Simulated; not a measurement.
# Pr, a composed functional: a self-consistent calculation at fixed positions

Program: an electronic-structure code (development build), plane waves with its own PAW datasets. The cell is a known structure type with other elements put in, then strained and with its atoms displaced. It was generated, and needn't be a real material.

## Input

Lengths are in Å, energies in eV and positions fractional. Keys for the starting density, mixing and convergence are left out.

```yaml
crystal:
  lattice:
    - [-0.007303, 2.587848, 2.587996]
    - [2.594022, -0.010617, 2.59131]
    - [2.576918, 2.574057, 0.006487]
  atoms:
    - { symbol: Pr, position: [0.973001, 0.000183, 0.02661] }
kpoints:
  mp_grid: { grid: [6, 6, 6], shift: [0.0, 0.5, 0.0] }
magnetization:
  spin_polarized: false
scf:
  occupations: { method: cold, width: 0.1075 }
  lower_state_search: standard
hamiltonian:
  pseudopotentials: { kind: paw }
  xc: { exchange: r2scan, correlation: pbe }
basis:
  ecutwfc: 500
```

## Result

- Free energy: -6946.0962 eV per cell, -6946.0962 eV per atom (its zero depends on the PAW datasets)
- Energy extrapolated to zero smearing: -6946.0922 eV per cell
- Valence electrons: 13
- k-points at the start of the run: 108
- Spin: not polarised

Electrons near each atom are the smooth valence density's integral over a sphere (radii in Å: Pr 1.40). The spheres may overlap, only waves up to 11 Å⁻¹ are summed, and the values aren't ionic charges.

| Atom | Electrons |
|---|---|
| Pr 1 | 10.42 |

Long-wave Fourier components of the smooth valence density, as its integral over the cell times exp(-iG·r), in electrons:

| h k l | d, Å | Re | Im |
|---|---|---|---|
| 0 1 0 | 2.999 | 5.48 | -0.01 |
| 1 0 0 | 2.994 | 5.39 | 0.92 |
| 1 1 1 | 2.983 | 5.44 | 0.01 |
| 0 0 1 | 2.973 | 5.33 | -0.90 |
| 0 1 1 | 2.589 | 4.32 | -0.73 |
| 1 1 0 | 2.586 | 4.31 | 0.73 |
| 1 0 1 | 2.586 | 4.37 | 0.01 |
| 1 -1 0 | 1.838 | 1.84 | 0.32 |
| 1 2 1 | 1.833 | 1.85 | 0.00 |
| 2 1 1 | 1.830 | 1.80 | 0.31 |
| 0 1 -1 | 1.828 | 1.80 | 0.30 |
| 1 0 -1 | 1.826 | 1.71 | 0.60 |
| 1 1 2 | 1.821 | 1.77 | -0.30 |
| 0 2 1 | 1.566 | 0.72 | -0.12 |

This state isn't known to be the ground state.
